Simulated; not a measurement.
# Al4P3, a composed functional: a self-consistent calculation at fixed positions

Program: an electronic-structure code (development build), plane waves with its own PAW datasets. The cell is a known structure type with other elements put in, at an estimated volume. It was generated, and needn't be a real material.

## Input

Lengths are in Å, energies in eV and positions fractional. Keys for the starting density, mixing and convergence are left out.

```yaml
crystal:
  lattice:
    - [3.723926, 0.0, 0.0]
    - [-1.861963, 3.225016, 0.0]
    - [-1.861963, 1.075005, 9.31448]
  atoms:
    - { symbol: Al, position: [0.128, 0.872, 0.384] }
    - { symbol: Al, position: [0.872, 0.128, 0.616] }
    - { symbol: P, position: [0.217, 0.783, 0.651] }
    - { symbol: P, position: [0.783, 0.217, 0.349] }
    - { symbol: Al, position: [0.293, 0.707, 0.879] }
    - { symbol: Al, position: [0.707, 0.293, 0.121] }
    - { symbol: P, position: [0.0, 0.0, 0.0] }
kpoints:
  mp_grid: { grid: [6, 6, 2], shift: [0.0, 0.0, 0.5] }
magnetization:
  spin_polarized: false
scf:
  occupations: { method: cold, width: 0.0473 }
  lower_state_search: "off"
hamiltonian:
  pseudopotentials: { kind: paw }
  xc: { exchange: { b88: 0.34, rpbe: 0.66 }, correlation: lyp }
basis:
  ecutwfc: 420
```

## Result

- Free energy: -4440.9480 eV per cell, -634.4211 eV per atom (its zero depends on the PAW datasets)
- Energy extrapolated to zero smearing: -4440.9469 eV per cell
- Valence electrons: 27
- k-points at the start of the run: 21
- Spin: not polarised

Electrons near each atom are the smooth valence density's integral over a sphere (radii in Å: Al 1.40, P 1.39). The spheres may overlap, only waves up to 11 Å⁻¹ are summed, and the values aren't ionic charges.

| Atom | Electrons |
|---|---|
| Al 1 | 2.84 |
| Al 2 | 2.84 |
| P 3 | 5.35 |
| P 4 | 5.35 |
| Al 5 | 2.55 |
| Al 6 | 2.55 |
| P 7 | 4.96 |

Long-wave Fourier components of the smooth valence density, as its integral over the cell times exp(-iG·r), in electrons:

| h k l | d, Å | Re | Im |
|---|---|---|---|
| 0 0 1 | 9.315 | -0.83 | 0.00 |
| 0 0 2 | 4.657 | 1.72 | 0.00 |
| 0 1 0 | 3.204 | 3.60 | 0.00 |
| 1 0 0 | 3.204 | 3.60 | 0.00 |
| 1 -1 -1 | 3.204 | 3.59 | 0.00 |
| 0 1 1 | 3.142 | -2.93 | 0.00 |
| 1 0 -1 | 3.142 | -2.93 | 0.00 |
| 1 -1 0 | 3.142 | -2.95 | 0.00 |
| 0 0 3 | 3.105 | 5.80 | 0.00 |
| 0 1 -1 | 2.928 | 3.76 | 0.00 |
| 1 0 1 | 2.928 | 3.76 | 0.00 |
| 1 -1 -2 | 2.928 | 3.73 | 0.00 |
| 0 1 2 | 2.793 | 3.17 | 0.00 |
| 1 0 -2 | 2.793 | 3.17 | 0.00 |

This state isn't known to be the ground state.
